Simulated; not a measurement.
# Ag8Te4, r2SCAN: a self-consistent calculation at fixed positions

Program: an electronic-structure code (development build), plane waves with its own PAW datasets. The cell is strained, with displaced atoms. It was generated, and needn't be a real material.

## Input

Lengths are in Å, energies in eV and positions fractional. Keys for the starting density, mixing and convergence are left out.

```yaml
crystal:
  lattice:
    - [3.138617, 0.074229, 7.593783]
    - [0.017953, 4.55175, 0.037099]
    - [-8.330969, -0.032804, 0.053437]
  atoms:
    - { symbol: Ag, position: [0.377928, 0.14378, 0.369306] }
    - { symbol: Ag, position: [0.125446, 0.66204, 0.147499] }
    - { symbol: Ag, position: [0.644962, 0.826654, 0.650245] }
    - { symbol: Ag, position: [0.866774, 0.339214, 0.861397] }
    - { symbol: Ag, position: [0.999575, 0.798761, 0.642274] }
    - { symbol: Ag, position: [0.512654, 0.339976, 0.824329] }
    - { symbol: Ag, position: [0.005678, 0.179498, 0.328078] }
    - { symbol: Ag, position: [0.47423, 0.655053, 0.149621] }
    - { symbol: Te, position: [0.259696, 0.182559, 0.959982] }
    - { symbol: Te, position: [0.249697, 0.667211, 0.504197] }
    - { symbol: Te, position: [0.764528, 0.873495, 0.049255] }
    - { symbol: Te, position: [0.745691, 0.341556, 0.480603] }
kpoints:
  mp_grid: { grid: [3, 4, 3], shift: [0.5, 0.0, 0.0] }
magnetization:
  spin_polarized: false
scf:
  occupations: { method: fermi_dirac }
  lower_state_search: "off"
hamiltonian:
  pseudopotentials: { kind: paw }
  xc: r2scan
basis:
  ecutwfc: 500
```

## Result

- Free energy: -88811.4439 eV per cell, -7400.9537 eV per atom (its zero depends on the PAW datasets)
- Energy extrapolated to zero smearing: -88811.4314 eV per cell
- Valence electrons: 216
- k-points at the start of the run: 19
- Spin: not polarised

Electrons near each atom are the smooth valence density's integral over a sphere (radii in Å: Ag 1.40, Te 1.40). The spheres may overlap, only waves up to 11 Å⁻¹ are summed, and the values aren't ionic charges.

| Atom | Electrons |
|---|---|
| Ag 1 | 18.00 |
| Ag 2 | 18.02 |
| Ag 3 | 17.99 |
| Ag 4 | 17.98 |
| Ag 5 | 17.95 |
| Ag 6 | 17.95 |
| Ag 7 | 17.98 |
| Ag 8 | 17.94 |
| Te 9 | 14.08 |
| Te 10 | 14.15 |
| Te 11 | 14.09 |
| Te 12 | 14.10 |

Long-wave Fourier components of the smooth valence density, as the integral over the cell of the density times exp(-iG·r), in electrons:

| h k l | d, Å | Re | Im |
|---|---|---|---|
| 0 0 1 | 7.720 | -2.43 | -1.74 |
| 1 0 0 | 7.613 | 1.08 | 0.23 |
| 1 0 -1 | 6.862 | 27.2 | 4.46 |
| 1 0 1 | 4.621 | -37.0 | -3.77 |
| 0 1 0 | 4.551 | -4.49 | 0.05 |
| 1 0 -2 | 4.125 | -5.88 | 0.83 |
| 2 0 -1 | 4.075 | -4.10 | 7.80 |
| 1 1 0 | 3.935 | 9.20 | 5.55 |
| 0 1 -1 | 3.922 | -12.6 | 0.14 |
| 0 1 1 | 3.919 | -7.72 | -8.06 |
| 1 -1 0 | 3.879 | 2.70 | -1.63 |
| 0 0 2 | 3.860 | 4.75 | -2.24 |
| 1 1 -1 | 3.821 | 4.17 | 4.76 |
| 2 0 0 | 3.807 | 7.95 | 4.51 |

This state isn't known to be the ground state.
